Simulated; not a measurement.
# Ag2Zr2Ru3BrB2, a composed functional: a self-consistent calculation at fixed positions

Program: an electronic-structure code (development build), plane waves with its own PAW datasets. The cell is a stack of two films. It was generated, and needn't be a real material.

## Input

Lengths are in Å, energies in eV and positions fractional. Keys for the starting density, mixing and convergence are left out.

```yaml
crystal:
  lattice:
    - [3.356758, -0.026512, -0.013692]
    - [-0.049341, 6.191335, 0.037493]
    - [-0.03675, 0.054072, 8.829652]
  atoms:
    - { symbol: Ag, position: [0.330379, 0.10678, 0.121112] }
    - { symbol: Ag, position: [0.830123, 0.917095, 0.341314] }
    - { symbol: Zr, position: [0.324904, 0.68532, 0.122913] }
    - { symbol: Zr, position: [0.841118, 0.375467, 0.336702] }
    - { symbol: Ru, position: [0.913889, 0.740019, 0.640221], spin: 2.0 }
    - { symbol: Ru, position: [0.940632, 0.988921, 0.879287], spin: -2.0 }
    - { symbol: Ru, position: [0.95719, 0.256734, 0.640214], spin: 2.0 }
    - { symbol: Br, position: [0.434165, 0.472434, 0.889193] }
    - { symbol: B, position: [0.411687, 0.49156, 0.56066] }
    - { symbol: B, position: [0.446095, 0.990975, 0.716539] }
kpoints:
  mp_grid: { grid: [5, 3, 2], shift: [0.5, 0.0, 0.5] }
magnetization:
  spin_polarized: true
scf:
  occupations: { method: fermi_dirac }
hamiltonian:
  pseudopotentials: { kind: paw }
  xc:
    exchange: { pbe: { weight: 1.0, kappa: 0.596, mu: 0.1664 } }
    correlation: lda
basis:
  ecutwfc: 420
```

## Result

- Free energy: -44341.4539 eV per cell, -4434.1454 eV per atom (its zero depends on the PAW datasets)
- Energy extrapolated to zero smearing: -44341.2758 eV per cell
- Valence electrons: 123
- k-points at the start of the run: 15
- Spin: collinear
- Total spin moment of the cell: about -0.4 μB

Electrons near each atom are the smooth valence density's integral over a sphere (radii in Å: Ag 1.40, Zr 1.40, Ru 1.40, Br 1.40, B 1.15). The spheres may overlap, only waves up to 11 Å⁻¹ are summed, and the values aren't ionic charges. The spin moments are the program's own, from other spheres that don't overlap.

| Atom | Electrons | Spin moment, μB |
|---|---|---|
| Ag 1 | 18.25 | 0.00 |
| Ag 2 | 18.12 | 0.00 |
| Zr 3 | 10.11 | 0.00 |
| Zr 4 | 9.99 | -0.01 |
| Ru 5 | 14.94 | -0.10 |
| Ru 6 | 15.14 | -0.17 |
| Ru 7 | 15.04 | -0.03 |
| Br 8 | 6.17 | -0.01 |
| B 9 | 2.61 | 0.00 |
| B 10 | 2.70 | 0.01 |

Long-wave Fourier components of the smooth valence density, as its integral over the cell times exp(-iG·r), in electrons:

| h k l | d, Å | Re | Im |
|---|---|---|---|
| 0 0 1 | 8.829 | -1.10 | -3.23 |
| 0 1 0 | 6.190 | 24.3 | 0.04 |
| 0 1 1 | 5.098 | 10.6 | -8.81 |
| 0 1 -1 | 5.040 | 10.5 | 4.10 |
| 0 0 2 | 4.415 | -12.9 | -12.0 |
| 0 1 2 | 3.615 | -9.34 | 6.38 |
| 0 1 -2 | 3.574 | -0.43 | -8.63 |
| 1 0 0 | 3.356 | 23.7 | 9.01 |
| 1 0 -1 | 3.146 | -12.6 | -38.7 |
| 1 0 1 | 3.129 | -22.0 | -8.43 |
| 0 2 0 | 3.095 | 1.16 | 2.64 |
| 1 -1 0 | 2.970 | 16.6 | 1.86 |
| 0 0 3 | 2.943 | 15.1 | 3.14 |
| 0 2 1 | 2.932 | 16.4 | -28.0 |

This state isn't known to be the ground state.
